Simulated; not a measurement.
# Ta2I6Ag2, r2SCAN: a self-consistent calculation at fixed positions

Program: an electronic-structure code (development build), plane waves with its own PAW datasets. The cell is a known structure type with other elements put in, at an estimated volume. It was generated, and needn't be a real material.

## Input

Lengths are in Å, energies in eV and positions fractional. Keys for the starting density, mixing and convergence are left out.

```yaml
crystal:
  lattice:
    - [7.894478, 0.0, 0.0]
    - [-3.947239, 6.836826, 0.0]
    - [0.0, -4.557879, 6.529064]
  atoms:
    - { symbol: Ta, position: [0.0, 0.0, 0.0] }
    - { symbol: Ta, position: [0.5, 0.0, 0.5] }
    - { symbol: I, position: [0.8108, 0.5117, 0.753] }
    - { symbol: I, position: [0.2413, 0.0521, 0.753] }
    - { symbol: I, position: [0.7009, 0.9422, 0.753] }
    - { symbol: I, position: [0.7413, 0.9422, 0.253] }
    - { symbol: I, position: [0.2009, 0.5117, 0.253] }
    - { symbol: I, position: [0.3108, 0.0521, 0.253] }
    - { symbol: Ag, position: [0.2492, 0.4984, 0.7476] }
    - { symbol: Ag, position: [0.7492, 0.4984, 0.2476] }
kpoints:
  mp_grid: { grid: [3, 3, 3], shift: [0.0, 0.0, 0.5] }
magnetization:
  spin_polarized: false
scf:
  occupations: { method: fermi_dirac, width: 0.0217 }
  lower_state_search: "off"
hamiltonian:
  pseudopotentials: { kind: paw }
  xc: r2scan
basis:
  ecutwfc: 500
```

## Result

- Free energy: -80260.9781 eV per cell, -8026.0978 eV per atom (its zero depends on the PAW datasets)
- Energy extrapolated to zero smearing: -80260.9715 eV per cell
- Valence electrons: 166
- k-points at the start of the run: 6
- Spin: not polarised

Electrons near each atom are the smooth valence density's integral over a sphere (radii in Å: Ta 1.40, I 1.40, Ag 1.40). The spheres may overlap, only waves up to 11 Å⁻¹ are summed, and the values aren't ionic charges.

| Atom | Electrons |
|---|---|
| Ta 1 | 11.02 |
| Ta 2 | 11.02 |
| I 3 | 15.13 |
| I 4 | 15.13 |
| I 5 | 15.13 |
| I 6 | 15.13 |
| I 7 | 15.13 |
| I 8 | 15.13 |
| Ag 9 | 17.77 |
| Ag 10 | 17.77 |

Long-wave Fourier components of the smooth valence density, as its integral over the cell times exp(-iG·r), in electrons:

| h k l | d, Å | Re | Im |
|---|---|---|---|
| 1 0 -1 | 5.606 | 12.6 | -2.75 |
| 1 -1 1 | 5.606 | 12.6 | 2.75 |
| 0 1 0 | 5.606 | 12.6 | 2.75 |
| 0 1 -2 | 3.981 | 24.9 | -4.13 |
| 1 0 1 | 3.981 | 24.9 | 4.13 |
| 1 -1 -1 | 3.981 | 24.9 | -4.13 |
| 1 1 -1 | 3.947 | 19.3 | 0.00 |
| 1 -2 1 | 3.947 | 19.3 | 0.00 |
| 2 -1 0 | 3.947 | 19.3 | 0.00 |
| 1 1 -2 | 3.378 | 29.1 | 0.56 |
| 1 -2 2 | 3.378 | -29.1 | 0.56 |
| 1 1 0 | 3.378 | -29.1 | 0.56 |
| 2 -1 1 | 3.378 | 29.1 | -0.56 |
| 2 -1 -1 | 3.378 | -29.1 | -0.56 |

This state isn't known to be the ground state.
